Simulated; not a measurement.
# Br, r2SCAN: a self-consistent calculation at fixed positions

Program: an electronic-structure code (development build), plane waves with its own PAW datasets. The system is an isolated atom, molecule or cluster in a periodic box.

## Input

Lengths are in Å, energies in eV and positions fractional. Keys for the starting density, mixing and convergence are left out.

```yaml
crystal:
  lattice:
    - [10.311856, 0.0, 0.0]
    - [0.0, 11.75936, 0.0]
    - [0.0, 0.0, 11.277688]
  atoms:
    - { symbol: Br, position: [0.163602, 0.874174, 0.345113] }
kpoints:
  mp_grid: { grid: [1, 1, 1], shift: [0.0, 0.0, 0.0] }
magnetization:
  spin_polarized: false
scf:
  occupations: { method: fermi_dirac }
  lower_state_search: "off"
hamiltonian:
  pseudopotentials: { kind: paw }
  xc: r2scan
basis:
  ecutwfc: 500
```

## Result

- Free energy: -2791.2796 eV per cell, -2791.2796 eV per atom (its zero depends on the PAW datasets)
- Energy extrapolated to zero smearing: -2791.1445 eV per cell
- Valence electrons: 7
- k-points at the start of the run: 1
- Spin: not polarised

Electrons near each atom are the smooth valence density's integral over a sphere (radii in Å: Br 1.40). The spheres may overlap, only waves up to 11 Å⁻¹ are summed, and the values aren't ionic charges.

| Atom | Electrons |
|---|---|
| Br 1 | 5.72 |

Long-wave Fourier components of the smooth valence density, as its integral over the cell times exp(-iG·r), in electrons:

| h k l | d, Å | Re | Im |
|---|---|---|---|
| 0 1 0 | 11.759 | 4.63 | 4.68 |
| 0 0 1 | 11.278 | -3.69 | -5.42 |
| 1 0 0 | 10.312 | 3.34 | -5.54 |
| 0 1 1 | 8.139 | 1.18 | -6.05 |
| 0 1 -1 | 8.139 | -6.06 | 1.12 |
| 1 1 0 | 7.753 | 5.91 | -1.43 |
| 1 -1 0 | 7.753 | -1.49 | -5.90 |
| 1 0 1 | 7.610 | -6.04 | 0.33 |
| 1 0 -1 | 7.610 | 2.52 | 5.50 |
| 1 1 1 | 6.389 | -4.22 | -3.82 |
| 1 1 -1 | 6.389 | -2.01 | 5.33 |
| 1 -1 1 | 6.389 | -3.78 | 4.26 |
| 1 -1 -1 | 6.389 | 5.35 | 1.95 |
| 0 2 0 | 5.880 | -0.06 | 5.49 |

This state isn't known to be the ground state.
